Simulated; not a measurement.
# KSbCu, PBE: a self-consistent calculation at fixed positions

Program: an electronic-structure code (development build), plane waves with its own PAW datasets. The cell is a known structure type with other elements put in, then strained and with its atoms displaced. It was generated, and needn't be a real material.

## Input

Lengths are in Å, energies in eV and positions fractional. Keys for the starting density, mixing and convergence are left out.

```yaml
crystal:
  lattice:
    - [-0.008063, 3.64478, 3.490421]
    - [3.307513, 0.061886, 3.420471]
    - [3.434682, 3.701999, -0.065282]
  atoms:
    - { symbol: K, position: [0.263149, 0.261747, 0.269351] }
    - { symbol: Sb, position: [0.989398, 0.990939, 0.992695] }
    - { symbol: Cu, position: [0.456394, 0.512276, 0.529052] }
kpoints:
  mp_grid: { grid: [5, 5, 4], shift: [0.0, 0.5, 0.5] }
magnetization:
  spin_polarized: false
scf:
  occupations: { method: fermi_dirac }
  lower_state_search: "off"
hamiltonian:
  pseudopotentials: { kind: paw }
  xc: pbe
basis:
  ecutwfc: 420
```

## Result

- Free energy: -14644.6195 eV per cell, -4881.5398 eV per atom (its zero depends on the PAW datasets)
- Energy extrapolated to zero smearing: -14644.5642 eV per cell
- Valence electrons: 43
- k-points at the start of the run: 50
- Spin: not polarised

Electrons near each atom are the smooth valence density's integral over a sphere (radii in Å: K 1.40, Sb 1.40, Cu 1.40). The spheres may overlap, only waves up to 11 Å⁻¹ are summed, and the values aren't ionic charges.

| Atom | Electrons |
|---|---|
| K 1 | 8.04 |
| Sb 2 | 13.01 |
| Cu 3 | 18.03 |

Long-wave Fourier components of the smooth valence density, as its integral over the cell times exp(-iG·r), in electrons:

| h k l | d, Å | Re | Im |
|---|---|---|---|
| 0 0 1 | 4.136 | -5.79 | -2.78 |
| 1 0 0 | 4.048 | -5.24 | -9.88 |
| 1 1 1 | 4.028 | -3.76 | 7.60 |
| 0 1 0 | 3.935 | -5.77 | -4.23 |
| 1 0 1 | 3.641 | 20.0 | 3.76 |
| 1 1 0 | 3.486 | 19.3 | 5.13 |
| 0 1 1 | 3.372 | 18.9 | -1.87 |
| 2 1 1 | 2.521 | 24.0 | 4.08 |
| 1 1 2 | 2.517 | 24.3 | -2.27 |
| 0 1 -1 | 2.515 | 24.9 | 1.69 |
| 1 0 -1 | 2.473 | 23.3 | 6.15 |
| 1 -1 0 | 2.433 | 23.6 | 4.55 |
| 1 2 1 | 2.377 | 23.5 | -0.56 |
| 1 0 2 | 2.199 | -4.66 | 5.44 |

This state isn't known to be the ground state.
